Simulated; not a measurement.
# SrHGeV, r2SCANh: a self-consistent calculation at fixed positions

Program: an electronic-structure code (development build), plane waves with its own PAW datasets. The cell is a known structure type with other elements put in, at an estimated volume. It was generated, and needn't be a real material.

## Input

Lengths are in Å, energies in eV and positions fractional. Keys for the starting density, mixing and convergence are left out.

```yaml
crystal:
  lattice:
    - [4.13675069, 0.0, 0.0]
    - [-2.06837535, 3.58253484, 0.0]
    - [0.0, 0.0, 4.86865054]
  atoms:
    - { symbol: Sr, position: [0.0, 0.0, 0.0], spin: 0.0 }
    - { symbol: H, position: [0.6667, 0.3333, 0.9056], spin: 0.0 }
    - { symbol: Ge, position: [0.3333, 0.6667, 0.4402], spin: 0.0 }
    - { symbol: V, position: [0.6667, 0.3333, 0.5585], spin: 2.0 }
kpoints:
  mp_grid: { grid: [3, 3, 2], shift: [0, 0, 0] }
magnetization:
  spin_polarized: true
scf:
  occupations: { method: fermi_dirac }
hamiltonian:
  pseudopotentials: { kind: paw }
  xc: r2scanh
basis:
  ecutwfc: 500
```

## Result

The hybrid ran on the mesh above. Its free energy and density were then corrected to a 5×5×4 mesh, by adding the change that an r2SCAN run showed between the two meshes.

- Free energy: -10791.0549 eV per cell, -2697.7637 eV per atom (its zero depends on the PAW datasets)
- Valence electrons: 38
- k-points at the start of the run: 8
- Spin: collinear
- Total spin moment of the cell: about 2.0 μB

Electrons near each atom are the smooth valence density's integral over a sphere (radii in Å: Sr 1.40, H 0.66, Ge 1.40, V 1.40). The spheres may overlap, only waves up to 11 Å⁻¹ are summed, and the values aren't ionic charges. The spin moments are the program's own, from other spheres that don't overlap.

| Atom | Electrons | Spin moment, μB |
|---|---|---|
| Sr 1 | 8.12 | 0.00 |
| H 2 | 0.73 | -0.01 |
| Ge 3 | 13.27 | -0.16 |
| V 4 | 12.27 | 1.37 |

Long-wave Fourier components of the smooth valence density, as its integral over the cell times exp(-iG·r), in electrons:

| h k l | d, Å | Re | Im |
|---|---|---|---|
| 0 0 1 | 4.869 | -13.4 | -0.05 |
| 1 0 0 | 3.583 | -4.85 | -0.49 |
| 0 1 0 | 3.583 | -4.85 | 0.49 |
| 1 -1 0 | 3.583 | -4.86 | 0.49 |
| 0 1 1 | 2.885 | 18.2 | -1.65 |
| 0 1 -1 | 2.885 | 6.38 | -1.73 |
| 1 0 1 | 2.885 | 6.38 | 1.73 |
| 1 0 -1 | 2.885 | 18.2 | 1.65 |
| 1 -1 1 | 2.885 | 18.2 | -1.65 |
| 1 -1 -1 | 2.885 | 6.38 | -1.73 |
| 0 0 2 | 2.434 | 15.1 | 1.76 |
| 1 1 0 | 2.068 | 16.4 | 0.00 |
| 2 -1 0 | 2.068 | 16.4 | 0.00 |
| 1 -2 0 | 2.068 | 16.4 | 0.00 |

This state isn't known to be the ground state.
